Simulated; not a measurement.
# Rb2CaW4, PBE: a self-consistent calculation at fixed positions

Program: an electronic-structure code (development build), plane waves with its own PAW datasets. The cell is disordered. It was generated, and needn't be a real material.

## Input

Lengths are in Å, energies in eV and positions fractional. Keys for the starting density, mixing and convergence are left out.

```yaml
crystal:
  lattice:
    - [5.615708, -1.605546, 0.233283]
    - [-0.049532, 5.535045, -0.812638]
    - [0.170966, -0.216721, 6.54176]
  atoms:
    - { symbol: Rb, position: [0.243013, 0.702506, 0.934278] }
    - { symbol: Rb, position: [0.015389, 0.029893, 0.375811] }
    - { symbol: Ca, position: [0.842788, 0.138787, 0.857699] }
    - { symbol: W, position: [0.249258, 0.614448, 0.444814] }
    - { symbol: W, position: [0.679852, 0.616863, 0.627641] }
    - { symbol: W, position: [0.561724, 0.152935, 0.250747] }
    - { symbol: W, position: [0.699395, 0.587394, 0.059294] }
kpoints:
  mp_grid: { grid: [3, 4, 3], shift: [0.5, 0.5, 0.5] }
magnetization:
  spin_polarized: false
scf:
  occupations: { method: fermi_dirac }
  lower_state_search: "off"
hamiltonian:
  pseudopotentials: { kind: paw }
  xc: pbe
basis:
  ecutwfc: 420
```

## Result

- Free energy: -49872.3397 eV per cell, -7124.6200 eV per atom (its zero depends on the PAW datasets)
- Energy extrapolated to zero smearing: -49872.1427 eV per cell
- Valence electrons: 84
- k-points at the start of the run: 18
- Spin: not polarised

Electrons near each atom are the smooth valence density's integral over a sphere (radii in Å: Rb 1.40, Ca 1.40, W 1.40). The spheres may overlap, only waves up to 11 Å⁻¹ are summed, and the values aren't ionic charges.

| Atom | Electrons |
|---|---|
| Rb 1 | 7.61 |
| Rb 2 | 7.63 |
| Ca 3 | 8.58 |
| W 4 | 11.96 |
| W 5 | 12.05 |
| W 6 | 12.02 |
| W 7 | 12.11 |

Long-wave Fourier components of the smooth valence density, as its integral over the cell times exp(-iG·r), in electrons:

| h k l | d, Å | Re | Im |
|---|---|---|---|
| 0 0 1 | 6.441 | -1.68 | -7.39 |
| 1 0 0 | 5.599 | -7.56 | 13.4 |
| 0 1 0 | 5.288 | -10.2 | 10.6 |
| 1 -1 0 | 4.523 | -0.11 | 0.56 |
| 0 1 -1 | 4.462 | 9.33 | 3.24 |
| 1 0 1 | 4.278 | -6.82 | 17.0 |
| 1 0 -1 | 4.176 | 3.92 | 4.49 |
| 1 -1 1 | 4.017 | -11.2 | 1.36 |
| 0 1 1 | 3.793 | -5.67 | -9.19 |
| 1 -1 -1 | 3.451 | 3.71 | -9.77 |
| 1 1 0 | 3.401 | 14.6 | -0.61 |
| 0 0 2 | 3.220 | 5.53 | 5.40 |
| 1 1 -1 | 3.127 | -10.1 | -6.65 |
| 0 1 -2 | 2.976 | -20.5 | 2.99 |

This state isn't known to be the ground state.
